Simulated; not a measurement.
# Sc3B36, a composed functional: a self-consistent calculation at fixed positions

Program: an electronic-structure code (development build), plane waves with its own PAW datasets. The cell is a slab in vacuum. It was generated, and needn't be a real material.

## Input

Lengths are in Å, energies in eV and positions fractional. Keys for the starting density, mixing and convergence are left out.

```yaml
crystal:
  lattice:
    - [5.449562, 0.0, 0.0]
    - [-2.669008, 4.550066, 0.0]
    - [0.0, 0.0, 28.84134061]
  atoms:
    - { symbol: Sc, position: [0.23542, 0.762887, 0.3722878] }
    - { symbol: Sc, position: [0.613457, 0.427876, 0.52662434] }
    - { symbol: Sc, position: [0.985366, 0.089323, 0.68093722] }
    - { symbol: B, position: [0.898248, 0.78474, 0.29714253] }
    - { symbol: B, position: [0.265667, 0.430677, 0.44916161] }
    - { symbol: B, position: [0.629176, 0.090403, 0.60402336] }
    - { symbol: B, position: [0.143759, 0.218677, 0.39872191] }
    - { symbol: B, position: [0.509374, 0.869859, 0.55204172] }
    - { symbol: B, position: [0.869744, 0.526472, 0.70528416] }
    - { symbol: B, position: [0.801144, 0.212276, 0.39546873] }
    - { symbol: B, position: [0.17246, 0.879283, 0.55215732] }
    - { symbol: B, position: [0.531766, 0.526632, 0.70414272] }
    - { symbol: B, position: [0.566772, 0.784005, 0.29471584] }
    - { symbol: B, position: [0.918257, 0.426503, 0.45021566] }
    - { symbol: B, position: [0.29299, 0.083427, 0.60404612] }
    - { symbol: B, position: [0.222741, 0.106774, 0.29718804] }
    - { symbol: B, position: [0.586533, 0.762276, 0.44995079] }
    - { symbol: B, position: [0.951286, 0.414579, 0.60344172] }
    - { symbol: B, position: [0.565025, 0.104211, 0.29570527] }
    - { symbol: B, position: [0.924083, 0.762021, 0.44958123] }
    - { symbol: B, position: [0.296538, 0.421801, 0.60219379] }
    - { symbol: B, position: [0.68294, 0.317315, 0.34792539] }
    - { symbol: B, position: [0.048535, 0.980534, 0.50095848] }
    - { symbol: B, position: [0.414381, 0.639733, 0.65377675] }
    - { symbol: B, position: [0.347938, 0.329399, 0.34790537] }
    - { symbol: B, position: [0.722415, 0.988402, 0.50168484] }
    - { symbol: B, position: [0.074711, 0.637852, 0.65479348] }
    - { symbol: B, position: [0.221465, 0.437635, 0.29650809] }
    - { symbol: B, position: [0.583835, 0.089648, 0.44917163] }
    - { symbol: B, position: [0.947318, 0.754316, 0.60355732] }
    - { symbol: B, position: [0.680095, 0.662998, 0.34758405] }
    - { symbol: B, position: [0.043522, 0.324366, 0.50168575] }
    - { symbol: B, position: [0.416357, 0.977091, 0.65410352] }
    - { symbol: B, position: [0.802836, 0.87393, 0.3969961] }
    - { symbol: B, position: [0.174478, 0.535268, 0.55032957] }
    - { symbol: B, position: [0.531655, 0.185471, 0.70464973] }
    - { symbol: B, position: [0.904481, 0.447483, 0.29676751] }
    - { symbol: B, position: [0.256849, 0.091005, 0.45080823] }
    - { symbol: B, position: [0.626349, 0.749287, 0.60275995] }
kpoints:
  mp_grid: { grid: [4, 4, 1], shift: [0.5, 0.0, 0.0] }
magnetization:
  spin_polarized: false
scf:
  occupations: { method: fermi_dirac }
  lower_state_search: "off"
hamiltonian:
  pseudopotentials: { kind: paw }
  xc: { exchange: r2scan, correlation: pbesol }
efield:
  axis: 3
  dipole_correction: true
  amplitude: -0.175
basis:
  ecutwfc: 500
```

## Result

- Free energy: -12088.7823 eV per cell, -309.9688 eV per atom (its zero depends on the PAW datasets)
- Energy extrapolated to zero smearing: -12088.6741 eV per cell
- Valence electrons: 141
- k-points at the start of the run: 8
- Spin: not polarised

Electrons near each atom are the smooth valence density's integral over a sphere (radii in Å: Sc 1.40, B 1.15). The spheres may overlap, only waves up to 11 Å⁻¹ are summed, and the values aren't ionic charges.

| Atom | Electrons |
|---|---|
| Sc 1 | 9.38 |
| Sc 2 | 9.37 |
| Sc 3 | 9.26 |
| B 4 | 3.11 |
| B 5 | 3.36 |
| B 6 | 3.41 |
| B 7 | 3.31 |
| B 8 | 3.31 |
| B 9 | 2.84 |
| B 10 | 3.28 |
| B 11 | 3.27 |
| B 12 | 2.80 |
| B 13 | 3.04 |
| B 14 | 3.28 |
| B 15 | 3.38 |
| B 16 | 3.11 |
| B 17 | 3.37 |
| B 18 | 3.31 |
| B 19 | 3.07 |
| B 20 | 3.34 |
| B 21 | 3.33 |
| B 22 | 3.30 |
| B 23 | 3.34 |
| B 24 | 3.30 |
| B 25 | 3.31 |
| B 26 | 3.34 |
| B 27 | 3.27 |
| B 28 | 3.06 |
| B 29 | 3.31 |
| B 30 | 3.32 |
| B 31 | 3.33 |
| B 32 | 3.39 |
| B 33 | 3.40 |
| B 34 | 3.31 |
| B 35 | 3.34 |
| B 36 | 2.87 |
| B 37 | 3.06 |
| B 38 | 3.38 |
| B 39 | 3.42 |

Long-wave Fourier components of the smooth valence density, as its integral over the cell times exp(-iG·r), in electrons:

| h k l | d, Å | Re | Im |
|---|---|---|---|
| 0 0 1 | 28.841 | -96.4 | -1.76 |
| 0 0 2 | 14.421 | 11.6 | 0.41 |
| 0 0 3 | 9.614 | 29.9 | 1.60 |
| 0 0 4 | 7.210 | -11.3 | -0.94 |
| 0 0 5 | 5.768 | -15.9 | 0.10 |
| 0 0 6 | 4.807 | 13.0 | -3.07 |
| 1 0 0 | 4.700 | 1.42 | -0.83 |
| 1 -1 0 | 4.650 | 0.71 | -1.56 |
| 1 0 1 | 4.639 | -3.01 | 2.76 |
| 1 0 -1 | 4.639 | 3.25 | -1.75 |
| 1 -1 1 | 4.591 | -0.94 | 6.01 |
| 1 -1 -1 | 4.591 | 1.40 | -3.18 |
| 0 1 0 | 4.550 | 0.10 | 0.01 |
| 0 1 1 | 4.495 | 5.27 | 1.27 |

This state isn't known to be the ground state.
